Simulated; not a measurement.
# C2H3F, r2SCAN: a self-consistent calculation at fixed positions

Program: an electronic-structure code (development build), plane waves with its own PAW datasets. The system is an isolated atom, molecule or cluster in a periodic box.

## Input

Lengths are in Å, energies in eV and positions fractional. Keys for the starting density, mixing and convergence are left out.

```yaml
crystal:
  lattice:
    - [10.31047, 0.0, 0.0]
    - [0.0, 10.730495, 0.0]
    - [0.0, 0.0, 12.091642]
  atoms:
    - { symbol: C, position: [0.508171274, 0.576891083, 0.436829716], spin: 2.0 }
    - { symbol: C, position: [0.484781233, 0.503732542, 0.549818023] }
    - { symbol: H, position: [0.483597366, 0.514707412, 0.371885176] }
    - { symbol: H, position: [0.580560896, 0.466801592, 0.577302781] }
    - { symbol: H, position: [0.419439104, 0.423108917, 0.535577231] }
    - { symbol: F, position: [0.442416012, 0.576020828, 0.628114824] }
kpoints:
  mp_grid: { grid: [1, 1, 1], shift: [0.0, 0.0, 0.0] }
magnetization:
  spin_polarized: true
scf:
  occupations: { method: fermi_dirac }
hamiltonian:
  pseudopotentials: { kind: paw }
  xc: r2scan
basis:
  ecutwfc: 500
```

## Result

- Free energy: -1356.1597 eV per cell, -226.0266 eV per atom (its zero depends on the PAW datasets)
- Energy extrapolated to zero smearing: -1356.1597 eV per cell
- Valence electrons: 18
- k-points at the start of the run: 1
- Spin: collinear
- Total spin moment of the cell: about 0.0 μB

Electrons near each atom are the smooth valence density's integral over a sphere (radii in Å: C 1.06, H 0.66, F 0.96). The spheres may overlap, only waves up to 11 Å⁻¹ are summed, and the values aren't ionic charges. The spin moments are the program's own, from other spheres that don't overlap.

| Atom | Electrons | Spin moment, μB |
|---|---|---|
| C 1 | 3.76 | 0.00 |
| C 2 | 5.05 | 0.00 |
| H 3 | 0.92 | 0.01 |
| H 4 | 0.85 | 0.00 |
| H 5 | 0.87 | 0.02 |
| F 6 | 6.94 | -0.01 |

Long-wave Fourier components of the smooth valence density, as its integral over the cell times exp(-iG·r), in electrons:

| h k l | d, Å | Re | Im |
|---|---|---|---|
| 0 0 1 | 12.092 | -14.4 | 4.67 |
| 0 1 0 | 10.730 | -15.9 | 4.66 |
| 1 0 0 | 10.310 | -16.6 | -2.70 |
| 0 1 1 | 8.026 | 11.5 | -7.59 |
| 0 1 -1 | 8.026 | 14.2 | 0.76 |
| 1 0 1 | 7.846 | 15.2 | -2.26 |
| 1 0 -1 | 7.846 | 11.6 | 6.07 |
| 1 1 0 | 7.435 | 15.7 | -2.00 |
| 1 -1 0 | 7.435 | 13.8 | 6.71 |
| 1 1 1 | 6.333 | -12.7 | 6.10 |
| 1 1 -1 | 6.333 | -12.1 | -3.01 |
| 1 -1 1 | 6.333 | -14.1 | -1.98 |
| 1 -1 -1 | 6.333 | -8.56 | -7.79 |
| 0 0 2 | 6.046 | 6.17 | -6.32 |

This state isn't known to be the ground state.
